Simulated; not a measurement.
# AgTe, a composed functional: a self-consistent calculation at fixed positions

Program: an electronic-structure code (development build), plane waves with its own PAW datasets. The cell is a crystal's, with a point defect. It was generated, and needn't be a real material.

## Input

Lengths are in Å, energies in eV and positions fractional. Keys for the starting density, mixing and convergence are left out.

```yaml
crystal:
  lattice:
    - [2.013814, 3.456512, -0.008213]
    - [-2.018681, 3.459322, 0.003891]
    - [-0.015698, -0.003236, 5.170526]
  atoms:
    - { symbol: Ag, position: [0.983646, 0.964329, 0.000835] }
    - { symbol: Te, position: [0.319018, 0.409277, 0.252452] }
kpoints:
  mp_grid: { grid: [5, 5, 4], shift: [0.0, 0.0, 0.0] }
magnetization:
  spin_polarized: false
scf:
  occupations: { method: fermi_dirac, width: 0.0186 }
  lower_state_search: "off"
hamiltonian:
  pseudopotentials: { kind: paw }
  xc:
    exchange: { pbe: { weight: 1.0, kappa: 0.986, mu: 0.169 } }
    correlation: pbe
basis:
  ecutwfc: 420
```

## Result

- Free energy: -14487.4105 eV per cell, -7243.7053 eV per atom (its zero depends on the PAW datasets)
- Energy extrapolated to zero smearing: -14487.4101 eV per cell
- Valence electrons: 35
- k-points at the start of the run: 51
- Spin: not polarised

Electrons near each atom are the smooth valence density's integral over a sphere (radii in Å: Ag 1.40, Te 1.40). The spheres may overlap, only waves up to 11 Å⁻¹ are summed, and the values aren't ionic charges.

| Atom | Electrons |
|---|---|
| Ag 1 | 18.17 |
| Te 2 | 14.16 |

Long-wave Fourier components of the smooth valence density, as the integral over the cell of the density times exp(-iG·r), in electrons:

| h k l | d, Å | Re | Im |
|---|---|---|---|
| 0 0 1 | 5.170 | 16.1 | -13.2 |
| 0 1 0 | 3.486 | 4.57 | -2.58 |
| 1 0 0 | 3.481 | 9.31 | -8.18 |
| 1 1 0 | 3.458 | 11.6 | 14.8 |
| 0 1 1 | 2.896 | 7.19 | 10.3 |
| 1 0 -1 | 2.896 | 20.4 | -2.29 |
| 0 1 -1 | 2.884 | 16.9 | -4.60 |
| 1 0 1 | 2.880 | 4.09 | 5.00 |
| 1 1 -1 | 2.876 | 2.66 | 2.74 |
| 1 1 1 | 2.873 | 20.5 | 4.90 |
| 0 0 2 | 2.585 | 3.23 | 0.01 |
| 1 0 -2 | 2.081 | 11.2 | 6.81 |
| 0 1 2 | 2.081 | 14.0 | 5.07 |
| 0 1 -2 | 2.072 | 13.7 | 5.61 |

This state isn't known to be the ground state.
